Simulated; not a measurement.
# Zr2Fe4, PBEsol with spin-orbit coupling: a self-consistent calculation at fixed positions

Program: an electronic-structure code (development build), plane waves with its own PAW datasets. The cell is a known structure type with other elements put in, at an estimated volume. It was generated, and needn't be a real material.

## Input

Lengths are in Å, energies in eV and positions fractional. Keys for the starting density, mixing and convergence are left out.

```yaml
crystal:
  lattice:
    - [0.0, 3.623899, 3.623899]
    - [3.623899, 0.0, 3.623899]
    - [3.623899, 3.623899, 0.0]
  atoms:
    - { symbol: Zr, position: [0.0, 0.0, 0.0] }
    - { symbol: Zr, position: [0.25, 0.25, 0.25] }
    - { symbol: Fe, position: [0.625, 0.625, 0.625], spin: 4, spin_axis: [0.70711, 0.70711, 0.0] }
    - { symbol: Fe, position: [0.125, 0.625, 0.625], spin: 4, spin_axis: [0.70711, 0.70711, 0.0] }
    - { symbol: Fe, position: [0.625, 0.625, 0.125], spin: 4, spin_axis: [0.70711, 0.70711, 0.0] }
    - { symbol: Fe, position: [0.625, 0.125, 0.625], spin: 4, spin_axis: [0.70711, 0.70711, 0.0] }
kpoints:
  mp_grid: { grid: [4, 4, 4], shift: [0.0, 0.0, 0.0] }
magnetization:
  noncollinear: true
  spin_orbit: true
scf:
  occupations: { method: fermi_dirac, width: 0.0317 }
hamiltonian:
  pseudopotentials: { kind: paw_fr }
  xc: pbesol
basis:
  ecutwfc: 420
```

## Result

- Free energy: -26056.2530 eV per cell, -4342.7088 eV per atom (its zero depends on the PAW datasets)
- Energy extrapolated to zero smearing: -26056.2455 eV per cell
- Valence electrons: 88
- k-points at the start of the run: 18
- Spin: spinor wavefunctions
- Total spin moment of the cell: about (4.9, 4.9, 0.0) μB

Electrons near each atom are the smooth valence density's integral over a sphere (radii in Å: Zr 1.40, Fe 1.40). The spheres may overlap, only waves up to 11 Å⁻¹ are summed, and the values aren't ionic charges. The spin moments are the program's own, under a smooth weight round each atom that overlaps its neighbours', so an atom can show some of a neighbour's spin and they needn't add up to the total.

| Atom | Electrons | Spin moment (x, y, z), μB |
|---|---|---|
| Zr 1 | 10.00 | -0.28, -0.28, 0.00 |
| Zr 2 | 10.00 | -0.28, -0.28, 0.00 |
| Fe 3 | 15.73 | 1.45, 1.45, 0.00 |
| Fe 4 | 15.73 | 1.45, 1.45, 0.00 |
| Fe 5 | 15.73 | 1.45, 1.45, 0.00 |
| Fe 6 | 15.73 | 1.45, 1.45, 0.00 |

Long-wave Fourier components of the smooth valence density, as its integral over the cell times exp(-iG·r), in electrons:

| h k l | d, Å | Re | Im |
|---|---|---|---|
| 0 1 0 | 4.184 | -10.8 | 10.8 |
| 1 0 0 | 4.184 | -10.8 | 10.8 |
| 0 0 1 | 4.184 | -10.8 | 10.8 |
| 1 1 1 | 4.184 | -10.8 | -10.8 |
| 0 1 -1 | 2.562 | 9.56 | 0.00 |
| 1 0 -1 | 2.562 | 9.56 | 0.00 |
| 1 2 1 | 2.562 | 9.56 | 0.00 |
| 1 -1 0 | 2.562 | 9.56 | 0.00 |
| 2 1 1 | 2.562 | 9.56 | 0.00 |
| 1 1 2 | 2.562 | 9.56 | 0.00 |
| 0 1 2 | 2.185 | 16.5 | 16.5 |
| 0 2 1 | 2.185 | 16.5 | 16.5 |
| 1 0 2 | 2.185 | 16.5 | 16.5 |
| 1 1 -1 | 2.185 | 16.5 | -16.5 |

This state isn't known to be the ground state.
